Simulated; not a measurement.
# MoBi, r2SCAN with spin-orbit coupling: a self-consistent calculation at fixed positions

Program: an electronic-structure code (development build), plane waves with its own PAW datasets. The cell is a known structure type with other elements put in, then strained and with its atoms displaced. It was generated, and needn't be a real material.

## Input

Lengths are in Å, energies in eV and positions fractional. Keys for the starting density, mixing and convergence are left out.

```yaml
crystal:
  lattice:
    - [3.751494, 0.015207, 0.031007]
    - [-1.862577, 3.206288, -0.020668]
    - [0.030699, -0.005904, 3.713746]
  atoms:
    - { symbol: Mo, position: [0.995732, 0.912394, 0.029772], spin: 2, spin_axis: [-0.77886, 0.53735, -0.32346] }
    - { symbol: Bi, position: [0.262276, 0.661909, 0.536949] }
kpoints:
  mp_grid: { grid: [6, 6, 5], shift: [0.0, 0.0, 0.0] }
magnetization:
  noncollinear: true
  spin_orbit: true
scf:
  occupations: { method: cold, width: 0.0249 }
hamiltonian:
  pseudopotentials: { kind: paw_fr }
  xc: r2scan
basis:
  ecutwfc: 500
```

## Result

- Free energy: -17336.3136 eV per cell, -8668.1568 eV per atom (its zero depends on the PAW datasets)
- Energy extrapolated to zero smearing: -17336.3136 eV per cell
- Valence electrons: 29
- k-points at the start of the run: 180
- Spin: spinor wavefunctions
- Total spin moment of the cell: about (-0.9, 0.6, -0.4) μB

Electrons near each atom are the smooth valence density's integral over a sphere (radii in Å: Mo 1.40, Bi 1.40). The spheres may overlap, only waves up to 11 Å⁻¹ are summed, and the values aren't ionic charges. The spin moments are the program's own, under a smooth weight round each atom that overlaps its neighbours', so an atom can show some of a neighbour's spin and they needn't add up to the total.

| Atom | Electrons | Spin moment (x, y, z), μB |
|---|---|---|
| Mo 1 | 12.68 | -0.75, 0.52, -0.31 |
| Bi 2 | 13.24 | 0.02, -0.01, 0.01 |

Long-wave Fourier components of the smooth valence density, as its integral over the cell times exp(-iG·r), in electrons:

| h k l | d, Å | Re | Im |
|---|---|---|---|
| 0 0 1 | 3.713 | -0.19 | 0.48 |
| 1 0 0 | 3.251 | 7.69 | -8.36 |
| 1 -1 0 | 3.228 | 0.24 | 0.78 |
| 0 1 0 | 3.214 | 2.57 | 11.6 |
| 1 0 1 | 2.462 | 7.86 | 4.91 |
| 1 -1 1 | 2.456 | 8.51 | -8.63 |
| 0 1 -1 | 2.434 | 8.72 | -0.28 |
| 1 0 -1 | 2.431 | 4.88 | 7.23 |
| 0 1 1 | 2.426 | 7.46 | -3.62 |
| 1 -1 -1 | 2.417 | 11.0 | -4.32 |
| 2 -1 0 | 1.875 | 5.89 | 1.04 |
| 1 1 0 | 1.867 | 6.71 | 3.90 |
| 0 0 2 | 1.857 | 6.77 | -3.02 |
| 1 -2 0 | 1.854 | 5.25 | -1.94 |

This state isn't known to be the ground state.
